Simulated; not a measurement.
# Zr2Si2, PBE: a self-consistent calculation at fixed positions

Program: an electronic-structure code (development build), plane waves with its own PAW datasets. The cell is strained, with displaced atoms. It was generated, and needn't be a real material.

## Input

Lengths are in Å, energies in eV and positions fractional. Keys for the starting density, mixing and convergence are left out.

```yaml
crystal:
  lattice:
    - [3.760058, -0.009946, -0.001217]
    - [1.893131, -5.096426, 0.000269]
    - [0.001212, 0.000663, -3.715632]
  atoms:
    - { symbol: Zr, position: [0.616435, 0.688386, 0.682703] }
    - { symbol: Zr, position: [0.383365, 0.283054, 0.256243] }
    - { symbol: Si, position: [0.950643, 0.155798, 0.707105] }
    - { symbol: Si, position: [0.031472, 0.879133, 0.269953] }
kpoints:
  mp_grid: { grid: [5, 4, 5], shift: [0.0, 0.5, 0.0] }
magnetization:
  spin_polarized: false
scf:
  occupations: { method: fermi_dirac }
  lower_state_search: "off"
hamiltonian:
  pseudopotentials: { kind: paw }
  xc: pbe
basis:
  ecutwfc: 420
```

## Result

- Free energy: -9641.9599 eV per cell, -2410.4900 eV per atom (its zero depends on the PAW datasets)
- Energy extrapolated to zero smearing: -9641.9363 eV per cell
- Valence electrons: 32
- k-points at the start of the run: 50
- Spin: not polarised

Electrons near each atom are the smooth valence density's integral over a sphere (radii in Å: Zr 1.40, Si 1.40). The spheres may overlap, only waves up to 11 Å⁻¹ are summed, and the values aren't ionic charges.

| Atom | Electrons |
|---|---|
| Zr 1 | 10.12 |
| Zr 2 | 10.20 |
| Si 3 | 3.89 |
| Si 4 | 3.86 |

Long-wave Fourier components of the smooth valence density, as its integral over the cell times exp(-iG·r), in electrons:

| h k l | d, Å | Re | Im |
|---|---|---|---|
| 0 1 0 | 5.091 | -2.01 | -0.87 |
| 0 0 1 | 3.716 | -4.13 | -0.72 |
| 1 1 0 | 3.533 | -3.25 | -0.66 |
| 1 0 0 | 3.521 | -7.37 | 0.17 |
| 0 1 -1 | 3.002 | 9.79 | -0.82 |
| 0 1 1 | 3.001 | -8.47 | -2.94 |
| 1 1 1 | 2.561 | 9.44 | 2.60 |
| 1 1 -1 | 2.560 | -8.40 | 0.87 |
| 1 0 1 | 2.557 | -5.00 | -0.91 |
| 1 0 -1 | 2.555 | 7.64 | -1.48 |
| 0 2 0 | 2.546 | -7.94 | -1.33 |
| 1 2 0 | 2.526 | 9.25 | 1.67 |
| 1 -1 0 | 2.513 | 8.35 | -0.63 |
| 0 2 -1 | 2.100 | -2.62 | 0.08 |

This state isn't known to be the ground state.
